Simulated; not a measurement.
# Rh2LuSi2, r2SCAN: a self-consistent calculation at fixed positions

Program: an electronic-structure code (development build), plane waves with its own PAW datasets. The cell is strained, with displaced atoms. It was generated, and needn't be a real material.

## Input

Lengths are in Å, energies in eV and positions fractional. Keys for the starting density, mixing and convergence are left out.

```yaml
crystal:
  lattice:
    - [-0.020929, 3.991987, -0.024383]
    - [4.027442, -0.020929, -0.047357]
    - [2.061683, 2.015612, -4.976284]
  atoms:
    - { symbol: Rh, position: [0.763304, 0.290979, 0.482352] }
    - { symbol: Rh, position: [0.251401, 0.773524, 0.516818] }
    - { symbol: Lu, position: [0.002881, 0.988227, 0.005749] }
    - { symbol: Si, position: [0.397063, 0.322698, 0.273233] }
    - { symbol: Si, position: [0.62602, 0.642955, 0.695811] }
kpoints:
  mp_grid: { grid: [5, 5, 4], shift: [0.5, 0.5, 0.0] }
magnetization:
  spin_polarized: false
scf:
  occupations: { method: gaussian, width: 0.0377 }
  lower_state_search: "off"
hamiltonian:
  pseudopotentials: { kind: paw }
  xc: r2scan
basis:
  ecutwfc: 500
```

## Result

- Free energy: -28855.9572 eV per cell, -5771.1914 eV per atom (its zero depends on the PAW datasets)
- Energy extrapolated to zero smearing: -28855.9565 eV per cell
- Valence electrons: 67
- k-points at the start of the run: 51
- Spin: not polarised

Electrons near each atom are the smooth valence density's integral over a sphere (radii in Å: Rh 1.40, Lu 1.40, Si 1.40). The spheres may overlap, only waves up to 11 Å⁻¹ are summed, and the values aren't ionic charges.

| Atom | Electrons |
|---|---|
| Rh 1 | 16.95 |
| Rh 2 | 17.06 |
| Lu 3 | 22.78 |
| Si 4 | 4.39 |
| Si 5 | 4.58 |

Long-wave Fourier components of the smooth valence density, as its integral over the cell times exp(-iG·r), in electrons:

| h k l | d, Å | Re | Im |
|---|---|---|---|
| 0 0 1 | 4.939 | -8.23 | -0.96 |
| 0 1 1 | 3.760 | 15.4 | 0.48 |
| 1 0 1 | 3.717 | 19.3 | -1.16 |
| 0 1 0 | 3.698 | 15.8 | 1.50 |
| 1 0 0 | 3.685 | 17.4 | -0.20 |
| 1 -1 0 | 2.850 | -2.08 | -5.14 |
| 1 1 1 | 2.820 | -1.54 | 5.64 |
| 0 1 2 | 2.579 | 19.6 | -0.21 |
| 1 0 2 | 2.556 | 13.3 | -1.12 |
| 1 0 -1 | 2.525 | 13.6 | 0.26 |
| 0 1 -1 | 2.520 | 19.2 | 1.10 |
| 1 -1 -1 | 2.477 | 32.6 | 1.89 |
| 1 1 2 | 2.476 | 31.8 | -4.65 |
| 0 0 2 | 2.470 | 31.3 | -1.19 |

This state isn't known to be the ground state.
